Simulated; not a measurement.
# RbF3V, PBE: a self-consistent calculation at fixed positions

Program: an electronic-structure code (development build), plane waves with its own PAW datasets. The cell is strained, with displaced atoms. It was generated, and needn't be a real material.

## Input

Lengths are in Å, energies in eV and positions fractional. Keys for the starting density, mixing and convergence are left out.

```yaml
crystal:
  lattice:
    - [4.212657, -0.022444, 0.012659]
    - [-0.022444, 4.082986, -0.056954]
    - [0.012659, -0.056954, 4.146227]
  atoms:
    - { symbol: Rb, position: [0.946926, 0.990729, 0.005575] }
    - { symbol: F, position: [0.527586, 0.467929, 0.954848] }
    - { symbol: F, position: [0.956153, 0.482848, 0.542161] }
    - { symbol: F, position: [0.513589, 0.991479, 0.484931] }
    - { symbol: V, position: [0.501669, 0.459976, 0.509366] }
kpoints:
  mp_grid: { grid: [4, 5, 4], shift: [0.5, 0.0, 0.0] }
magnetization:
  spin_polarized: true
scf:
  occupations: { method: fermi_dirac }
hamiltonian:
  pseudopotentials: { kind: paw }
  xc: pbe
basis:
  ecutwfc: 420
```

## Result

- Free energy: -8608.7444 eV per cell, -1721.7489 eV per atom (its zero depends on the PAW datasets)
- Energy extrapolated to zero smearing: -8608.7431 eV per cell
- Valence electrons: 43
- k-points at the start of the run: 40
- Spin: collinear
- Total spin moment of the cell: about 3.0 μB

Electrons near each atom are the smooth valence density's integral over a sphere (radii in Å: Rb 1.40, F 0.96, V 1.40). The spheres may overlap, only waves up to 11 Å⁻¹ are summed, and the values aren't ionic charges. The spin moments are the program's own, from other spheres that don't overlap.

| Atom | Electrons | Spin moment, μB |
|---|---|---|
| Rb 1 | 7.51 | 0.01 |
| F 2 | 6.78 | 0.04 |
| F 3 | 6.75 | 0.03 |
| F 4 | 6.76 | 0.04 |
| V 5 | 12.75 | 1.98 |

Long-wave Fourier components of the smooth valence density, as its integral over the cell times exp(-iG·r), in electrons:

| h k l | d, Å | Re | Im |
|---|---|---|---|
| 1 0 0 | 4.212 | -10.9 | 5.36 |
| 0 0 1 | 4.145 | -10.4 | 3.18 |
| 0 1 0 | 4.082 | -9.97 | -3.72 |
| 1 0 1 | 2.963 | 6.81 | 0.00 |
| 0 1 -1 | 2.949 | 6.16 | 5.61 |
| 1 -1 0 | 2.947 | 6.24 | -3.22 |
| 1 0 -1 | 2.946 | 7.89 | 0.49 |
| 1 1 0 | 2.916 | 6.70 | 1.80 |
| 0 1 1 | 2.869 | 7.17 | -2.50 |
| 1 -1 1 | 2.430 | 10.5 | 1.89 |
| 1 1 -1 | 2.403 | 9.00 | 0.16 |
| 1 -1 -1 | 2.375 | 8.44 | 0.29 |
| 1 1 1 | 2.367 | 9.59 | 2.02 |
| 2 0 0 | 2.106 | 19.6 | 1.28 |

This state isn't known to be the ground state.
